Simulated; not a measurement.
# Pb2SrAl2, PBE: a self-consistent calculation at fixed positions

Program: an electronic-structure code (development build), plane waves with its own PAW datasets. The cell matches entry 7222882 of the Crystallography Open Database, at 0.997 times its volume per atom.

## Input

Lengths are in Å, energies in eV and positions fractional. Keys for the starting density, mixing and convergence are left out.

```yaml
crystal:
  lattice:
    - [0.0, 4.454975, 0.0]
    - [4.454975, 0.0, 0.0]
    - [2.227487, 2.227487, -5.588696]
  atoms:
    - { symbol: Pb, position: [0.378, 0.378, 0.244] }
    - { symbol: Pb, position: [0.622, 0.622, 0.756] }
    - { symbol: Sr, position: [0.0, 0.0, 0.0] }
    - { symbol: Al, position: [0.75, 0.25, 0.5] }
    - { symbol: Al, position: [0.25, 0.75, 0.5] }
kpoints:
  mp_grid: { grid: [4, 4, 3], shift: [0.5, 0.5, 0.5] }
magnetization:
  spin_polarized: false
scf:
  occupations: { method: fermi_dirac }
  lower_state_search: "off"
hamiltonian:
  pseudopotentials: { kind: paw }
  xc: pbe
basis:
  ecutwfc: 420
```

## Result

- Free energy: -28430.4069 eV per cell, -5686.0814 eV per atom (its zero depends on the PAW datasets)
- Energy extrapolated to zero smearing: -28430.3870 eV per cell
- Valence electrons: 44
- k-points at the start of the run: 16
- Spin: not polarised

Electrons near each atom are the smooth valence density's integral over a sphere (radii in Å: Pb 1.40, Sr 1.40, Al 1.40). The spheres may overlap, only waves up to 11 Å⁻¹ are summed, and the values aren't ionic charges.

| Atom | Electrons |
|---|---|
| Pb 1 | 12.47 |
| Pb 2 | 12.47 |
| Sr 3 | 8.11 |
| Al 4 | 2.25 |
| Al 5 | 2.25 |

Long-wave Fourier components of the smooth valence density, as its integral over the cell times exp(-iG·r), in electrons:

| h k l | d, Å | Re | Im |
|---|---|---|---|
| 0 0 1 | 5.589 | 4.66 | 0.00 |
| 0 1 0 | 4.138 | -7.86 | 0.00 |
| 0 1 1 | 4.138 | -7.84 | 0.00 |
| 1 0 0 | 4.138 | -7.86 | 0.00 |
| 1 0 1 | 4.138 | -7.84 | 0.00 |
| 1 1 1 | 3.150 | 19.4 | 0.00 |
| 1 -1 0 | 3.150 | 19.4 | 0.00 |
| 0 1 2 | 2.858 | 13.8 | 0.00 |
| 1 0 -1 | 2.858 | 13.8 | 0.00 |
| 0 1 -1 | 2.858 | 13.8 | 0.00 |
| 1 0 2 | 2.858 | 13.8 | 0.00 |
| 0 0 2 | 2.794 | -9.10 | 0.00 |
| 1 1 0 | 2.744 | 5.19 | 0.00 |
| 1 1 2 | 2.744 | 5.19 | 0.00 |

This state isn't known to be the ground state.
